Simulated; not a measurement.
# W2Li2O8Ni, PBE: a self-consistent calculation at fixed positions

Program: an electronic-structure code (development build), plane waves with its own PAW datasets. The cell matches entry 4002304 of the Crystallography Open Database, at 1.012 times its volume per atom.

## Input

Lengths are in Å, energies in eV and positions fractional. Keys for the starting density, mixing and convergence are left out.

```yaml
crystal:
  lattice:
    - [4.925875, 0.0, 0.0]
    - [-2.41657, 5.077848, 0.0]
    - [0.15142, 2.194489, 5.434454]
  atoms:
    - { symbol: W, position: [0.2643, 0.5337, 0.6649] }
    - { symbol: W, position: [0.7357, 0.4663, 0.3351] }
    - { symbol: Li, position: [0.027, 0.072, 0.254] }
    - { symbol: Li, position: [0.973, 0.928, 0.746] }
    - { symbol: O, position: [0.9678, 0.2421, 0.9231] }
    - { symbol: O, position: [0.0322, 0.7579, 0.0769] }
    - { symbol: O, position: [0.5136, 0.7499, 0.81] }
    - { symbol: O, position: [0.4864, 0.2501, 0.19] }
    - { symbol: O, position: [0.5482, 0.7218, 0.3299] }
    - { symbol: O, position: [0.4518, 0.2782, 0.6701] }
    - { symbol: O, position: [0.0437, 0.7276, 0.543] }
    - { symbol: O, position: [0.9563, 0.2724, 0.457] }
    - { symbol: Ni, position: [0.5, 0.0, 0.0] }
kpoints:
  mp_grid: { grid: [4, 4, 4], shift: [0.0, 0.0, 0.0] }
magnetization:
  spin_polarized: false
scf:
  occupations: { method: fermi_dirac }
  lower_state_search: "off"
hamiltonian:
  pseudopotentials: { kind: paw }
  xc: pbe
basis:
  ecutwfc: 420
```

## Result

- Free energy: -31563.5696 eV per cell, -2427.9669 eV per atom (its zero depends on the PAW datasets)
- Energy extrapolated to zero smearing: -31563.4673 eV per cell
- Valence electrons: 100
- k-points at the start of the run: 36
- Spin: not polarised

Electrons near each atom are the smooth valence density's integral over a sphere (radii in Å: W 1.40, Li 1.40, O 0.95, Ni 1.38). The spheres may overlap, only waves up to 11 Å⁻¹ are summed, and the values aren't ionic charges.

| Atom | Electrons |
|---|---|
| W 1 | 13.61 |
| W 2 | 13.61 |
| Li 3 | 3.46 |
| Li 4 | 3.46 |
| O 5 | 5.77 |
| O 6 | 5.77 |
| O 7 | 5.77 |
| O 8 | 5.77 |
| O 9 | 5.75 |
| O 10 | 5.75 |
| O 11 | 5.77 |
| O 12 | 5.77 |
| Ni 13 | 17.51 |

Long-wave Fourier components of the smooth valence density, as the integral over the cell of the density times exp(-iG·r), in electrons:

| h k l | d, Å | Re | Im |
|---|---|---|---|
| 0 0 1 | 5.434 | 2.80 | 0.00 |
| 0 1 0 | 4.708 | -2.94 | 0.00 |
| 0 1 1 | 4.486 | 23.9 | 0.00 |
| 1 -1 0 | 4.365 | -13.6 | 0.00 |
| 1 0 0 | 4.363 | -12.7 | 0.00 |
| 1 0 1 | 3.781 | 2.27 | 0.00 |
| 1 -1 -1 | 3.688 | 4.19 | 0.00 |
| 1 -1 1 | 3.175 | -27.5 | 0.00 |
| 1 0 -1 | 3.118 | -26.3 | 0.00 |
| 0 1 -1 | 3.040 | 26.0 | 0.00 |
| 0 1 2 | 2.863 | 17.4 | 0.00 |
| 1 1 1 | 2.763 | -24.6 | 0.00 |
| 1 -2 -1 | 2.728 | -23.9 | 0.00 |
| 0 0 2 | 2.717 | 4.47 | 0.00 |

This state isn't known to be the ground state. Spin polarisation was switched off, and a magnetic state may lie much lower.
